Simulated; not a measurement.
# Se8Cu4Ce4, revPBE: a self-consistent calculation at fixed positions

Program: an electronic-structure code (development build), plane waves with its own PAW datasets. The cell is strained, with displaced atoms. It was generated, and needn't be a real material.

## Input

Lengths are in Å, energies in eV and positions fractional. Keys for the starting density, mixing and convergence are left out.

```yaml
crystal:
  lattice:
    - [6.610256, 0.019626, -0.029064]
    - [0.021855, 7.254899, 0.012649]
    - [-0.931546, 0.009259, 6.913441]
  atoms:
    - { symbol: Se, position: [0.568564, 0.245649, 0.017149] }
    - { symbol: Se, position: [0.404325, 0.768695, 0.475236] }
    - { symbol: Se, position: [0.43817, 0.737145, 0.989762] }
    - { symbol: Se, position: [0.593774, 0.211609, 0.48221] }
    - { symbol: Se, position: [0.086096, 0.410752, 0.303563] }
    - { symbol: Se, position: [0.901535, 0.877804, 0.191239] }
    - { symbol: Se, position: [0.895983, 0.633286, 0.739157] }
    - { symbol: Se, position: [0.054929, 0.111802, 0.756741] }
    - { symbol: Cu, position: [0.044373, 0.69392, 0.032832] }
    - { symbol: Cu, position: [0.960456, 0.182155, 0.434082] }
    - { symbol: Cu, position: [0.949844, 0.344613, 0.952412] }
    - { symbol: Cu, position: [0.100939, 0.829031, 0.594919] }
    - { symbol: Ce, position: [0.277639, 0.018805, 0.196966] }
    - { symbol: Ce, position: [0.693579, 0.53639, 0.318116] }
    - { symbol: Ce, position: [0.684301, 0.923927, 0.82429] }
    - { symbol: Ce, position: [0.299892, 0.461985, 0.696514] }
kpoints:
  mp_grid: { grid: [3, 3, 3], shift: [0.0, 0.5, 0.0] }
magnetization:
  spin_polarized: false
scf:
  occupations: { method: fermi_dirac }
  lower_state_search: "off"
hamiltonian:
  pseudopotentials: { kind: paw }
  xc: revpbe
basis:
  ecutwfc: 420
```

## Result

- Free energy: -96647.0197 eV per cell, -6040.4387 eV per atom (its zero depends on the PAW datasets)
- Energy extrapolated to zero smearing: -96646.5009 eV per cell
- Valence electrons: 252
- k-points at the start of the run: 14
- Spin: not polarised

Electrons near each atom are the smooth valence density's integral over a sphere (radii in Å: Se 1.40, Cu 1.40, Ce 1.40). The spheres may overlap, only waves up to 11 Å⁻¹ are summed, and the values aren't ionic charges.

| Atom | Electrons |
|---|---|
| Se 1 | 15.14 |
| Se 2 | 15.33 |
| Se 3 | 15.33 |
| Se 4 | 15.16 |
| Se 5 | 15.42 |
| Se 6 | 15.56 |
| Se 7 | 15.49 |
| Se 8 | 15.31 |
| Cu 9 | 19.20 |
| Cu 10 | 18.94 |
| Cu 11 | 18.54 |
| Cu 12 | 18.73 |
| Ce 13 | 9.49 |
| Ce 14 | 9.41 |
| Ce 15 | 9.60 |
| Ce 16 | 9.37 |

Long-wave Fourier components of the smooth valence density, as its integral over the cell times exp(-iG·r), in electrons:

| h k l | d, Å | Re | Im |
|---|---|---|---|
| 0 1 0 | 7.255 | 3.15 | 8.79 |
| 0 0 1 | 6.909 | 4.00 | 1.47 |
| 1 0 0 | 6.547 | 52.6 | -0.99 |
| 1 0 -1 | 5.118 | -0.01 | 3.34 |
| 0 1 1 | 5.012 | -22.3 | 10.9 |
| 0 1 -1 | 4.995 | -4.22 | 8.80 |
| 1 1 0 | 4.876 | 18.0 | -2.99 |
| 1 -1 0 | 4.845 | -24.3 | -0.13 |
| 1 0 1 | 4.455 | 4.92 | 16.6 |
| 1 1 -1 | 4.187 | -21.6 | 8.91 |
| 1 -1 -1 | 4.177 | -11.6 | -10.9 |
| 1 1 1 | 3.808 | -24.2 | 12.6 |
| 1 -1 1 | 3.785 | -6.22 | -3.12 |
| 0 2 0 | 3.627 | -57.1 | 3.11 |

This state isn't known to be the ground state.
